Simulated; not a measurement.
# Be3Rh3As3, a composed functional: a self-consistent calculation at fixed positions

Program: an electronic-structure code (development build), plane waves with its own PAW datasets. The cell is a known structure type with other elements put in, at an estimated volume. It was generated, and needn't be a real material.

## Input

Lengths are in Å, energies in eV and positions fractional. Keys for the starting density, mixing and convergence are left out.

```yaml
crystal:
  lattice:
    - [6.32112504, 0.0, 0.0]
    - [-3.16056303, 5.47425648, 0.0]
    - [0.0, 0.0, 3.50618509]
  atoms:
    - { symbol: Be, position: [0.594, 0.0, 0.5] }
    - { symbol: Be, position: [0.406, 0.406, 0.5] }
    - { symbol: Be, position: [0.0, 0.594, 0.5] }
    - { symbol: Rh, position: [0.257, 0.0, 0.0] }
    - { symbol: Rh, position: [0.743, 0.743, 0.0] }
    - { symbol: Rh, position: [0.0, 0.257, 0.0] }
    - { symbol: As, position: [0.0, 0.0, 0.5] }
    - { symbol: As, position: [0.3333, 0.6667, 0.0] }
    - { symbol: As, position: [0.6667, 0.3333, 0.0] }
kpoints:
  mp_grid: { grid: [4, 4, 5], shift: [0.0, 0.0, 0.0] }
magnetization:
  spin_polarized: false
scf:
  occupations: { method: fermi_dirac }
  lower_state_search: "off"
hamiltonian:
  pseudopotentials: { kind: paw }
  xc: { exchange: { b88: 0.86, rpbe: 0.14 }, correlation: pbe }
basis:
  ecutwfc: 420
```

## Result

- Free energy: -34133.5908 eV per cell, -3792.6212 eV per atom (its zero depends on the PAW datasets)
- Energy extrapolated to zero smearing: -34133.5058 eV per cell
- Valence electrons: 102
- k-points at the start of the run: 21
- Spin: not polarised

Electrons near each atom are the smooth valence density's integral over a sphere (radii in Å: Be 1.31, Rh 1.40, As 1.40). The spheres may overlap, only waves up to 11 Å⁻¹ are summed, and the values aren't ionic charges.

| Atom | Electrons |
|---|---|
| Be 1 | 1.58 |
| Be 2 | 1.59 |
| Be 3 | 1.58 |
| Rh 4 | 16.68 |
| Rh 5 | 16.68 |
| Rh 6 | 16.68 |
| As 7 | 14.88 |
| As 8 | 14.54 |
| As 9 | 14.54 |

Long-wave Fourier components of the smooth valence density, as its integral over the cell times exp(-iG·r), in electrons:

| h k l | d, Å | Re | Im |
|---|---|---|---|
| 1 0 0 | 5.474 | 12.4 | 0.00 |
| 0 1 0 | 5.474 | 12.4 | 0.00 |
| 1 -1 0 | 5.474 | 12.4 | 0.00 |
| 0 0 1 | 3.506 | 45.0 | 0.00 |
| 1 1 0 | 3.161 | 18.3 | -22.3 |
| 2 -1 0 | 3.161 | 18.3 | 22.3 |
| 1 -2 0 | 3.161 | 18.3 | -22.3 |
| 1 0 1 | 2.953 | -9.90 | 0.00 |
| 1 0 -1 | 2.953 | -9.90 | 0.00 |
| 0 1 1 | 2.953 | -9.90 | 0.00 |
| 0 1 -1 | 2.953 | -9.90 | 0.00 |
| 1 -1 1 | 2.953 | -9.91 | 0.00 |
| 1 -1 -1 | 2.953 | -9.91 | 0.00 |
| 2 0 0 | 2.737 | -9.34 | 0.00 |

This state isn't known to be the ground state.
